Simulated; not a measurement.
# S4Cl4Nb2, a composed functional: a self-consistent calculation at fixed positions

Program: an electronic-structure code (development build), plane waves with its own PAW datasets. The cell is a slab in vacuum. It was generated, and needn't be a real material.

## Input

Lengths are in Å, energies in eV and positions fractional. Keys for the starting density, mixing and convergence are left out.

```yaml
crystal:
  lattice:
    - [6.770847, 0.0, 0.0]
    - [1.103483, -6.411683, 0.0]
    - [0.0, 0.0, 21.37573421]
  atoms:
    - { symbol: S, position: [0.473858, 0.266879, 0.52888124] }
    - { symbol: S, position: [0.915324, 0.393995, 0.60235284] }
    - { symbol: Cl, position: [0.277449, 0.665196, 0.42057289] }
    - { symbol: Cl, position: [0.955302, 0.909322, 0.55687161] }
    - { symbol: Cl, position: [0.862922, 0.566337, 0.45679622] }
    - { symbol: Cl, position: [0.430594, 0.762513, 0.56669302] }
    - { symbol: Nb, position: [0.232994, 0.127571, 0.59636069] }
    - { symbol: Nb, position: [0.15977, 0.533279, 0.53101996] }
    - { symbol: S, position: [0.255066, 0.167423, 0.48029872] }
    - { symbol: S, position: [0.870621, 0.040007, 0.39764716] }
kpoints:
  mp_grid: { grid: [3, 3, 1], shift: [0.0, 0.0, 0.0] }
magnetization:
  spin_polarized: false
scf:
  occupations: { method: fermi_dirac }
  lower_state_search: "off"
hamiltonian:
  pseudopotentials: { kind: paw }
  xc: { exchange: { pbe: 0.65, rpw86: 0.35 }, correlation: vwn5 }
efield:
  axis: 3
  dipole_correction: true
basis:
  ecutwfc: 420
```

## Result

- Free energy: -17338.0988 eV per cell, -1733.8099 eV per atom (its zero depends on the PAW datasets)
- Energy extrapolated to zero smearing: -17337.9190 eV per cell
- Valence electrons: 78
- k-points at the start of the run: 5
- Spin: not polarised

Electrons near each atom are the smooth valence density's integral over a sphere (radii in Å: S 1.32, Cl 1.28, Nb 1.40). The spheres may overlap, only waves up to 11 Å⁻¹ are summed, and the values aren't ionic charges.

| Atom | Electrons |
|---|---|
| S 1 | 5.56 |
| S 2 | 5.23 |
| Cl 3 | 6.11 |
| Cl 4 | 6.20 |
| Cl 5 | 6.13 |
| Cl 6 | 6.23 |
| Nb 7 | 11.20 |
| Nb 8 | 11.11 |
| S 9 | 5.44 |
| S 10 | 4.73 |

Long-wave Fourier components of the smooth valence density, as its integral over the cell times exp(-iG·r), in electrons:

| h k l | d, Å | Re | Im |
|---|---|---|---|
| 0 0 1 | 21.376 | -69.6 | 9.99 |
| 0 0 2 | 10.688 | 48.1 | -16.8 |
| 0 0 3 | 7.125 | -21.8 | 18.7 |
| 1 0 0 | 6.673 | 13.2 | -21.8 |
| 0 1 0 | 6.412 | -3.58 | -2.06 |
| 1 0 1 | 6.370 | -4.55 | 20.9 |
| 1 0 -1 | 6.370 | -18.0 | 19.2 |
| 0 1 1 | 6.141 | 9.49 | 2.56 |
| 0 1 -1 | 6.141 | -0.45 | -0.18 |
| 1 0 2 | 5.660 | -4.69 | -16.4 |
| 1 0 -2 | 5.660 | 17.6 | -14.0 |
| 0 1 2 | 5.498 | -14.4 | -2.05 |
| 0 1 -2 | 5.498 | 0.77 | 3.57 |
| 0 0 4 | 5.344 | -0.32 | -16.0 |

This state isn't known to be the ground state.
